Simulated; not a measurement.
# OH2, PBE: a self-consistent calculation at fixed positions

Program: an electronic-structure code (development build), plane waves with its own PAW datasets. The system is an isolated atom, molecule or cluster in a periodic box.

## Input

Lengths are in Å, energies in eV and positions fractional. Keys for the starting density, mixing and convergence are left out.

```yaml
crystal:
  lattice:
    - [10.985402, 0.0, 0.0]
    - [0.0, 10.473714, 0.0]
    - [0.0, 0.0, 10.164124]
  atoms:
    - { symbol: O, position: [0.520451834, 0.459375451, 0.514197966] }
    - { symbol: H, position: [0.56202176, 0.540624549, 0.526632392] }
    - { symbol: H, position: [0.43797824, 0.471281528, 0.473367608] }
kpoints:
  mp_grid: { grid: [1, 1, 1], shift: [0.0, 0.0, 0.0] }
magnetization:
  spin_polarized: false
scf:
  occupations: { method: cold, width: 0.0482 }
  lower_state_search: "off"
hamiltonian:
  pseudopotentials: { kind: paw }
  xc: pbe
total_charge: -1
basis:
  ecutwfc: 420
```

## Result

- Free energy: -600.6713 eV per cell, -200.2238 eV per atom (its zero depends on the PAW datasets)
- Energy extrapolated to zero smearing: -600.6661 eV per cell
- Valence electrons: 9
- k-points at the start of the run: 1
- Spin: not polarised

Electrons near each atom are the smooth valence density's integral over a sphere (radii in Å: O 0.95, H 0.66). The spheres may overlap, only waves up to 11 Å⁻¹ are summed, and the values aren't ionic charges.

| Atom | Electrons |
|---|---|
| O 1 | 5.92 |
| H 2 | 1.03 |
| H 3 | 0.96 |

Long-wave Fourier components of the smooth valence density, as its integral over the cell times exp(-iG·r), in electrons:

| h k l | d, Å | Re | Im |
|---|---|---|---|
| 1 0 0 | 10.985 | -7.70 | 0.77 |
| 0 1 0 | 10.474 | -7.62 | -1.46 |
| 0 0 1 | 10.164 | -7.81 | 0.54 |
| 1 1 0 | 7.580 | 7.29 | 0.74 |
| 1 -1 0 | 7.580 | 7.10 | -2.23 |
| 1 0 1 | 7.461 | 7.21 | -1.32 |
| 1 0 -1 | 7.461 | 7.51 | -0.24 |
| 0 1 1 | 7.294 | 7.35 | 0.96 |
| 0 1 -1 | 7.294 | 7.16 | 1.99 |
| 1 1 1 | 6.077 | -6.96 | -0.20 |
| 1 1 -1 | 6.077 | -7.02 | -1.23 |
| 1 -1 1 | 6.077 | -6.56 | 2.67 |
| 1 -1 -1 | 6.077 | -7.01 | 1.67 |
| 2 0 0 | 5.493 | 6.61 | -1.49 |

This state isn't known to be the ground state.
